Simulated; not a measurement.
# F2Ba2O2PdSrC2, r2SCAN: a self-consistent calculation at fixed positions

Program: an electronic-structure code (development build), plane waves with its own PAW datasets. The cell is a stack of two films. It was generated, and needn't be a real material.

## Input

Lengths are in Å, energies in eV and positions fractional. Keys for the starting density, mixing and convergence are left out.

```yaml
crystal:
  lattice:
    - [4.250859, -0.009089, -0.003539]
    - [0.009089, -4.239399, 0.004391]
    - [-0.00963, -0.011949, 11.508414]
  atoms:
    - { symbol: F, position: [0.896291, 0.102004, 0.230574] }
    - { symbol: F, position: [0.401072, 0.58363, 0.222977] }
    - { symbol: Ba, position: [0.903093, 0.598717, 0.084966] }
    - { symbol: Ba, position: [0.395132, 0.102344, 0.378557] }
    - { symbol: O, position: [0.876411, 0.101399, 0.543382] }
    - { symbol: O, position: [0.390706, 0.59462, 0.542205] }
    - { symbol: Pd, position: [0.89224, 0.593734, 0.543668] }
    - { symbol: Sr, position: [0.431077, 0.963589, 0.811029] }
    - { symbol: C, position: [0.920992, 0.472056, 0.86225] }
    - { symbol: C, position: [0.921305, 0.469423, 0.759876] }
kpoints:
  mp_grid: { grid: [4, 4, 2], shift: [0.5, 0.0, 0.0] }
magnetization:
  spin_polarized: false
scf:
  occupations: { method: fermi_dirac }
  lower_state_search: "off"
hamiltonian:
  pseudopotentials: { kind: paw }
  xc: r2scan
basis:
  ecutwfc: 500
```

## Result

- Free energy: -25733.3137 eV per cell, -2573.3314 eV per atom (its zero depends on the PAW datasets)
- Energy extrapolated to zero smearing: -25733.1867 eV per cell
- Valence electrons: 82
- k-points at the start of the run: 16
- Spin: not polarised

Electrons near each atom are the smooth valence density's integral over a sphere (radii in Å: F 0.96, Ba 1.40, O 0.95, Pd 1.40, Sr 1.40, C 1.06). The spheres may overlap, only waves up to 11 Å⁻¹ are summed, and the values aren't ionic charges.

| Atom | Electrons |
|---|---|
| F 1 | 6.72 |
| F 2 | 6.72 |
| Ba 3 | 7.38 |
| Ba 4 | 7.35 |
| O 5 | 5.54 |
| O 6 | 5.55 |
| Pd 7 | 17.15 |
| Sr 8 | 7.90 |
| C 9 | 4.49 |
| C 10 | 4.35 |

Long-wave Fourier components of the smooth valence density, as its integral over the cell times exp(-iG·r), in electrons:

| h k l | d, Å | Re | Im |
|---|---|---|---|
| 0 0 1 | 11.508 | -18.9 | -1.38 |
| 0 0 2 | 5.754 | 4.62 | -7.82 |
| 1 0 0 | 4.251 | 10.6 | 9.52 |
| 0 1 0 | 4.239 | -12.5 | 7.19 |
| 1 0 -1 | 3.990 | -0.47 | -7.04 |
| 1 0 1 | 3.985 | -6.85 | -0.49 |
| 0 1 1 | 3.981 | 0.64 | -5.50 |
| 0 1 -1 | 3.975 | 7.65 | 1.21 |
| 0 0 3 | 3.836 | -26.8 | 16.2 |
| 1 0 -2 | 3.422 | 1.53 | 19.6 |
| 0 1 2 | 3.417 | -2.98 | 20.3 |
| 1 0 2 | 3.416 | 19.2 | -3.62 |
| 0 1 -2 | 3.410 | -19.1 | -5.70 |
| 1 1 0 | 3.008 | -5.89 | -5.29 |

This state isn't known to be the ground state.
